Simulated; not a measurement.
# CaO, a composed functional: a self-consistent calculation at fixed positions

Program: an electronic-structure code (development build), plane waves with its own PAW datasets. The cell matches entry 1011095 of the Crystallography Open Database, at 1.023 times its volume per atom.

## Input

Lengths are in Å, energies in eV and positions fractional. Keys for the starting density, mixing and convergence are left out.

```yaml
crystal:
  lattice:
    - [0.0, 2.4207356, 2.4207356]
    - [2.4207356, 0.0, 2.4207356]
    - [2.4207356, 2.4207356, 0.0]
  atoms:
    - { symbol: Ca, position: [0.0, 0.0, 0.0] }
    - { symbol: O, position: [0.5, 0.5, 0.5] }
kpoints:
  mp_grid: { grid: [6, 6, 6], shift: [0.0, 0.0, 0.0] }
magnetization:
  spin_polarized: false
scf:
  occupations: { method: gaussian, width: 0.2168 }
  lower_state_search: "off"
hamiltonian:
  pseudopotentials: { kind: paw }
  xc: { exchange: { slater: 0.77, pbe: 0.23 }, correlation: pbe }
basis:
  ecutwfc: 420
```

## Result

- Free energy: -2321.9306 eV per cell, -1160.9653 eV per atom (its zero depends on the PAW datasets)
- Energy extrapolated to zero smearing: -2321.9306 eV per cell
- Valence electrons: 16
- k-points at the start of the run: 16
- Spin: not polarised

Electrons near each atom are the smooth valence density's integral over a sphere (radii in Å: Ca 1.40, O 0.95). The spheres may overlap, only waves up to 11 Å⁻¹ are summed, and the values aren't ionic charges.

| Atom | Electrons |
|---|---|
| Ca 1 | 8.65 |
| O 2 | 5.59 |

Long-wave Fourier components of the smooth valence density, as its integral over the cell times exp(-iG·r), in electrons:

| h k l | d, Å | Re | Im |
|---|---|---|---|
| 0 0 1 | 2.795 | 1.00 | 0.00 |
| 0 1 0 | 2.795 | 1.00 | 0.00 |
| 1 0 0 | 2.795 | 1.00 | 0.00 |
| 1 1 1 | 2.795 | 1.00 | 0.00 |
| 0 1 1 | 2.421 | 8.39 | 0.00 |
| 1 0 1 | 2.421 | 8.39 | 0.00 |
| 1 1 0 | 2.421 | 8.39 | 0.00 |
| 0 1 -1 | 1.712 | 4.96 | 0.00 |
| 1 0 -1 | 1.712 | 4.96 | 0.00 |
| 1 1 2 | 1.712 | 4.96 | 0.00 |
| 1 2 1 | 1.712 | 4.96 | 0.00 |
| 1 -1 0 | 1.712 | 4.96 | 0.00 |
| 2 1 1 | 1.712 | 4.96 | 0.00 |
| 0 1 2 | 1.460 | 0.24 | 0.00 |

This state isn't known to be the ground state.
